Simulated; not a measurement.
# Li4Rh4F24, r2SCAN: a self-consistent calculation at fixed positions

Program: an electronic-structure code (development build), plane waves with its own PAW datasets. The cell is disordered. It was generated, and needn't be a real material.

## Input

Lengths are in Å, energies in eV and positions fractional. Keys for the starting density, mixing and convergence are left out.

```yaml
crystal:
  lattice:
    - [8.583878, -0.524166, -0.740824]
    - [0.483336, 6.302957, -1.004231]
    - [0.218856, 0.081056, 7.672833]
  atoms:
    - { symbol: Li, position: [0.017645, 0.637862, 0.472] }
    - { symbol: Li, position: [0.957285, 0.225123, 0.224927] }
    - { symbol: Li, position: [0.430136, 0.901607, 0.158361] }
    - { symbol: Li, position: [0.464892, 0.297028, 0.745377] }
    - { symbol: Rh, position: [0.235388, 0.691293, 0.822821] }
    - { symbol: Rh, position: [0.381634, 0.587727, 0.434615] }
    - { symbol: Rh, position: [0.660653, 0.509853, 0.159336] }
    - { symbol: Rh, position: [0.630053, 0.844875, 0.727917] }
    - { symbol: F, position: [0.533913, 0.237361, 0.327914] }
    - { symbol: F, position: [0.935417, 0.277002, 0.552671] }
    - { symbol: F, position: [0.152801, 0.929585, 0.243824] }
    - { symbol: F, position: [0.05479, 0.023434, 0.466957] }
    - { symbol: F, position: [0.157261, 0.300376, 0.707427] }
    - { symbol: F, position: [0.763368, 0.194937, 0.682327] }
    - { symbol: F, position: [0.040594, 0.046619, 0.727465] }
    - { symbol: F, position: [0.285648, 0.159495, 0.436111] }
    - { symbol: F, position: [0.489449, 0.025954, 0.477715] }
    - { symbol: F, position: [0.703078, 0.039014, 0.252851] }
    - { symbol: F, position: [0.332626, 0.41076, 0.027888] }
    - { symbol: F, position: [0.90468, 0.84478, 0.239158] }
    - { symbol: F, position: [0.228623, 0.184661, 0.123276] }
    - { symbol: F, position: [0.953389, 0.745378, 0.934713] }
    - { symbol: F, position: [0.250163, 0.938651, 0.581119] }
    - { symbol: F, position: [0.771771, 0.52846, 0.853779] }
    - { symbol: F, position: [0.599974, 0.124594, 0.009012] }
    - { symbol: F, position: [0.800658, 0.209572, 0.937895] }
    - { symbol: F, position: [0.97346, 0.497342, 0.752525] }
    - { symbol: F, position: [0.239062, 0.105485, 0.867509] }
    - { symbol: F, position: [0.774442, 0.497354, 0.595651] }
    - { symbol: F, position: [0.830443, 0.975767, 0.493959] }
    - { symbol: F, position: [0.105246, 0.615449, 0.162918] }
    - { symbol: F, position: [0.042236, 0.391981, 0.971207] }
kpoints:
  mp_grid: { grid: [2, 3, 3], shift: [0.0, 0.0, 0.0] }
magnetization:
  spin_polarized: false
scf:
  occupations: { method: tetrahedron }
  lower_state_search: "off"
hamiltonian:
  pseudopotentials: { kind: paw }
  xc: r2scan
basis:
  ecutwfc: 500
```

## Result

- Free energy: -45839.3245 eV per cell, -1432.4789 eV per atom (its zero depends on the PAW datasets)
- Valence electrons: 248
- k-points at the start of the run: 10
- Spin: not polarised

Electrons near each atom are the smooth valence density's integral over a sphere (radii in Å: Li 1.40, Rh 1.40, F 0.96). The spheres may overlap, only waves up to 11 Å⁻¹ are summed, and the values aren't ionic charges.

| Atom | Electrons |
|---|---|
| Li 1 | 2.23 |
| Li 2 | 2.23 |
| Li 3 | 2.24 |
| Li 4 | 2.20 |
| Rh 5 | 15.38 |
| Rh 6 | 15.46 |
| Rh 7 | 15.39 |
| Rh 8 | 15.33 |
| F 9 | 6.49 |
| F 10 | 6.48 |
| F 11 | 6.46 |
| F 12 | 6.44 |
| F 13 | 6.48 |
| F 14 | 6.44 |
| F 15 | 6.43 |
| F 16 | 6.47 |
| F 17 | 6.52 |
| F 18 | 6.46 |
| F 19 | 6.52 |
| F 20 | 6.47 |
| F 21 | 6.45 |
| F 22 | 6.46 |
| F 23 | 6.51 |
| F 24 | 6.50 |
| F 25 | 6.55 |
| F 26 | 6.47 |
| F 27 | 6.44 |
| F 28 | 6.45 |
| F 29 | 6.52 |
| F 30 | 6.45 |
| F 31 | 6.46 |
| F 32 | 6.44 |

Long-wave Fourier components of the smooth valence density, as the integral over the cell of the density times exp(-iG·r), in electrons:

| h k l | d, Å | Re | Im |
|---|---|---|---|
| 1 0 0 | 8.615 | 11.9 | -3.14 |
| 0 0 1 | 7.585 | -4.45 | 16.1 |
| 0 1 0 | 6.332 | 5.59 | -8.48 |
| 1 0 -1 | 5.853 | 9.19 | -14.6 |
| 1 0 1 | 5.545 | 6.93 | 21.4 |
| 0 1 -1 | 5.244 | -20.6 | 0.84 |
| 1 1 0 | 5.153 | 6.75 | -3.38 |
| 1 -1 0 | 5.053 | -3.43 | -1.56 |
| 1 1 -1 | 4.592 | -32.7 | 27.2 |
| 0 1 1 | 4.551 | -28.5 | -3.87 |
| 1 -1 1 | 4.374 | -29.0 | -32.6 |
| 2 0 0 | 4.308 | -26.1 | -14.9 |
| 1 -1 -1 | 4.054 | 11.9 | 7.18 |
| 1 1 1 | 3.995 | 8.41 | -2.87 |

This state isn't known to be the ground state.
